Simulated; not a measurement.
# Mn2Ca2N2, a composed functional: a self-consistent calculation at fixed positions

Program: an electronic-structure code (development build), plane waves with its own PAW datasets. The cell is a known structure type with other elements put in, at an estimated volume. It was generated, and needn't be a real material.

## Input

Lengths are in Å, energies in eV and positions fractional. Keys for the starting density, mixing and convergence are left out.

```yaml
crystal:
  lattice:
    - [3.514017, 0.0, 0.0]
    - [0.0, 3.514017, 0.0]
    - [0.0, 0.0, 7.439479]
  atoms:
    - { symbol: Mn, position: [0.0, 0.5, 0.0839], spin: 3.15 }
    - { symbol: Mn, position: [0.5, 0.0, 0.9161], spin: 3.15 }
    - { symbol: Ca, position: [0.0, 0.5, 0.6503] }
    - { symbol: Ca, position: [0.5, 0.0, 0.3497] }
    - { symbol: "N", position: [0.0, 0.5, 0.33] }
    - { symbol: "N", position: [0.5, 0.0, 0.67] }
  symmetry: { detect: false, time_reversal: true }
kpoints:
  mp_grid: { grid: [3, 3, 1], shift: [0, 0, 0] }
magnetization:
  spin_polarized: true
scf:
  occupations: { method: fermi_dirac, width: 0.1444 }
hamiltonian:
  pseudopotentials: { kind: paw }
  xc:
    exchange: hjs_pbesol
    correlation: pbesol
    exx: { coeff: 0.297, omega: 0.224 }
basis:
  ecutwfc: 420
```

## Result

The hybrid ran on the mesh above. Its free energy and density were then corrected to a 5×5×3 mesh, by adding the change that a PBEsol run showed between the two meshes.

- Free energy: -12126.0251 eV per cell, -2021.0042 eV per atom (its zero depends on the PAW datasets)
- Valence electrons: 60
- k-points at the start of the run: 5
- Spin: collinear
- Total spin moment of the cell: about 0.0 μB

Electrons near each atom are the smooth valence density's integral over a sphere (radii in Å: Mn 1.40, Ca 1.40, N 1.02). The spheres may overlap, only waves up to 11 Å⁻¹ are summed, and the values aren't ionic charges. The spin moments are the program's own, from other spheres that don't overlap.

| Atom | Electrons | Spin moment, μB |
|---|---|---|
| Mn 1 | 14.52 | -3.36 |
| Mn 2 | 14.52 | 3.36 |
| Ca 3 | 8.66 | -0.01 |
| Ca 4 | 8.66 | 0.01 |
| N 5 | 4.90 | 0.03 |
| N 6 | 4.90 | -0.03 |

Long-wave Fourier components of the smooth valence density, as its integral over the cell times exp(-iG·r), in electrons:

| h k l | d, Å | Re | Im |
|---|---|---|---|
| 0 0 1 | 7.439 | 9.01 | 0.00 |
| 0 0 2 | 3.720 | 2.80 | 0.00 |
| 0 1 1 | 3.177 | 0.00 | 7.59 |
| 0 1 -1 | 3.177 | 0.00 | -7.59 |
| 1 0 1 | 3.177 | 0.00 | -7.59 |
| 1 0 -1 | 3.177 | 0.00 | 7.59 |
| 0 1 2 | 2.554 | 0.00 | 20.3 |
| 0 1 -2 | 2.554 | 0.00 | -20.3 |
| 1 0 2 | 2.554 | 0.00 | -20.3 |
| 1 0 -2 | 2.554 | 0.00 | 20.3 |
| 1 1 0 | 2.485 | -33.4 | 0.00 |
| 1 -1 0 | 2.485 | -33.4 | 0.00 |
| 0 0 3 | 2.480 | 14.8 | 0.00 |
| 1 1 1 | 2.357 | -7.20 | 0.00 |

This state isn't known to be the ground state.
